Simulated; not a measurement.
# ZrCo3B2, a composed functional: a self-consistent calculation at fixed positions

Program: an electronic-structure code (development build), plane waves with its own PAW datasets. The cell is strained, with displaced atoms. It was generated, and needn't be a real material.

## Input

Lengths are in Å, energies in eV and positions fractional. Keys for the starting density, mixing and convergence are left out.

```yaml
crystal:
  lattice:
    - [2.28965, 4.180136, -0.017584]
    - [-2.560957, 4.336775, 0.032521]
    - [-0.031353, 0.005396, 3.00916]
  atoms:
    - { symbol: Zr, position: [0.009411, 0.990899, 0.99218] }
    - { symbol: Co, position: [0.534945, 0.467446, 0.482136], spin: 3.0 }
    - { symbol: Co, position: [0.514274, 0.997051, 0.505143], spin: 3.0 }
    - { symbol: Co, position: [0.017059, 0.499417, 0.529176], spin: 3.0 }
    - { symbol: B, position: [0.32569, 0.350758, 0.955055] }
    - { symbol: B, position: [0.649085, 0.650837, 0.033086] }
kpoints:
  mp_grid: { grid: [5, 4, 6], shift: [0, 0, 0] }
magnetization:
  spin_polarized: true
scf:
  occupations: { method: fermi_dirac }
hamiltonian:
  pseudopotentials: { kind: paw }
  xc:
    exchange: pbe
    correlation: pbe
    exx: { coeff: 0.214, omega: 0.186 }
basis:
  ecutwfc: 420
```

## Result

- Free energy: -19872.3810 eV per cell, -3312.0635 eV per atom (its zero depends on the PAW datasets)
- Energy extrapolated to zero smearing: -19872.3558 eV per cell
- Valence electrons: 69
- k-points at the start of the run: 62
- Spin: collinear
- Total spin moment of the cell: about 0.7 μB

Electrons near each atom are the smooth valence density's integral over a sphere (radii in Å: Zr 1.40, Co 1.39, B 1.15). The spheres may overlap, only waves up to 11 Å⁻¹ are summed, and the values aren't ionic charges. The spin moments are the program's own, from other spheres that don't overlap.

| Atom | Electrons | Spin moment, μB |
|---|---|---|
| Zr 1 | 10.00 | 0.09 |
| Co 2 | 17.75 | 0.92 |
| Co 3 | 17.37 | -1.22 |
| Co 4 | 17.68 | 0.81 |
| B 5 | 3.32 | -0.02 |
| B 6 | 3.15 | -0.01 |

Long-wave Fourier components of the smooth valence density, as its integral over the cell times exp(-iG·r), in electrons:

| h k l | d, Å | Re | Im |
|---|---|---|---|
| 0 1 0 | 4.329 | -8.50 | -2.28 |
| 1 1 0 | 4.252 | -7.78 | 2.20 |
| 1 0 0 | 4.097 | -8.14 | 2.24 |
| 0 0 1 | 3.009 | -29.2 | 1.72 |
| 1 2 0 | 2.518 | -4.76 | -2.29 |
| 0 1 1 | 2.494 | 14.5 | 2.12 |
| 1 1 1 | 2.459 | 14.0 | -5.41 |
| 1 1 -1 | 2.453 | 15.5 | 1.69 |
| 0 1 -1 | 2.448 | 13.9 | 2.67 |
| 1 0 -1 | 2.444 | 13.6 | -5.71 |
| 1 -1 0 | 2.421 | -5.90 | -2.42 |
| 1 0 1 | 2.406 | 15.2 | 0.57 |
| 2 1 0 | 2.381 | -4.69 | 3.17 |
| 0 2 0 | 2.164 | 32.9 | 4.94 |

This state isn't known to be the ground state.
